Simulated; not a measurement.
# GdGa2, r2SCAN: a self-consistent calculation at fixed positions

Program: an electronic-structure code (development build), plane waves with its own PAW datasets. The cell matches entry 1522685 of the Crystallography Open Database, at 1.006 times its volume per atom.

## Input

Lengths are in Å, energies in eV and positions fractional. Keys for the starting density, mixing and convergence are left out.

```yaml
crystal:
  lattice:
    - [4.231993, 0.0, 0.0]
    - [-2.115996, 3.665018, 0.0]
    - [0.0, 0.0, 4.14581]
  atoms:
    - { symbol: Gd, position: [0.0, 0.0, 0.0] }
    - { symbol: Ga, position: [0.3333, 0.6667, 0.5] }
    - { symbol: Ga, position: [0.6666, 0.3333, 0.5] }
kpoints:
  mp_grid: { grid: [5, 5, 4], shift: [0.0, 0.0, 0.0] }
magnetization:
  spin_polarized: false
scf:
  occupations: { method: fermi_dirac, width: 0.044 }
  lower_state_search: standard
hamiltonian:
  pseudopotentials: { kind: paw }
  xc: r2scan
basis:
  ecutwfc: 500
```

## Result

- Free energy: -16920.8525 eV per cell, -5640.2842 eV per atom (its zero depends on the PAW datasets)
- Energy extrapolated to zero smearing: -16920.8408 eV per cell
- Valence electrons: 44
- k-points at the start of the run: 51 (the crystal's symmetry wasn't imposed)
- Spin: not polarised

Electrons near each atom are the smooth valence density's integral over a sphere (radii in Å: Gd 1.40, Ga 1.40). The spheres may overlap, only waves up to 11 Å⁻¹ are summed, and the values aren't ionic charges.

| Atom | Electrons |
|---|---|
| Gd 1 | 15.80 |
| Ga 2 | 12.34 |
| Ga 3 | 12.34 |

Long-wave Fourier components of the smooth valence density, as its integral over the cell times exp(-iG·r), in electrons:

| h k l | d, Å | Re | Im |
|---|---|---|---|
| 0 0 1 | 4.146 | -7.99 | 0.00 |
| 0 1 0 | 3.665 | 2.09 | 0.00 |
| 1 0 0 | 3.665 | 2.09 | 0.00 |
| 1 -1 0 | 3.665 | 2.09 | 0.00 |
| 0 1 1 | 2.746 | 18.4 | 0.00 |
| 0 1 -1 | 2.746 | 18.4 | 0.00 |
| 1 0 1 | 2.746 | 18.4 | 0.00 |
| 1 0 -1 | 2.746 | 18.4 | 0.00 |
| 1 -1 1 | 2.746 | 18.4 | 0.00 |
| 1 -1 -1 | 2.746 | 18.4 | 0.00 |
| 1 1 0 | 2.116 | 21.6 | 0.00 |
| 1 -2 0 | 2.116 | 21.6 | 0.00 |
| 2 -1 0 | 2.116 | 21.6 | 0.01 |
| 0 0 2 | 2.073 | 21.2 | 0.00 |

This state isn't known to be the ground state.
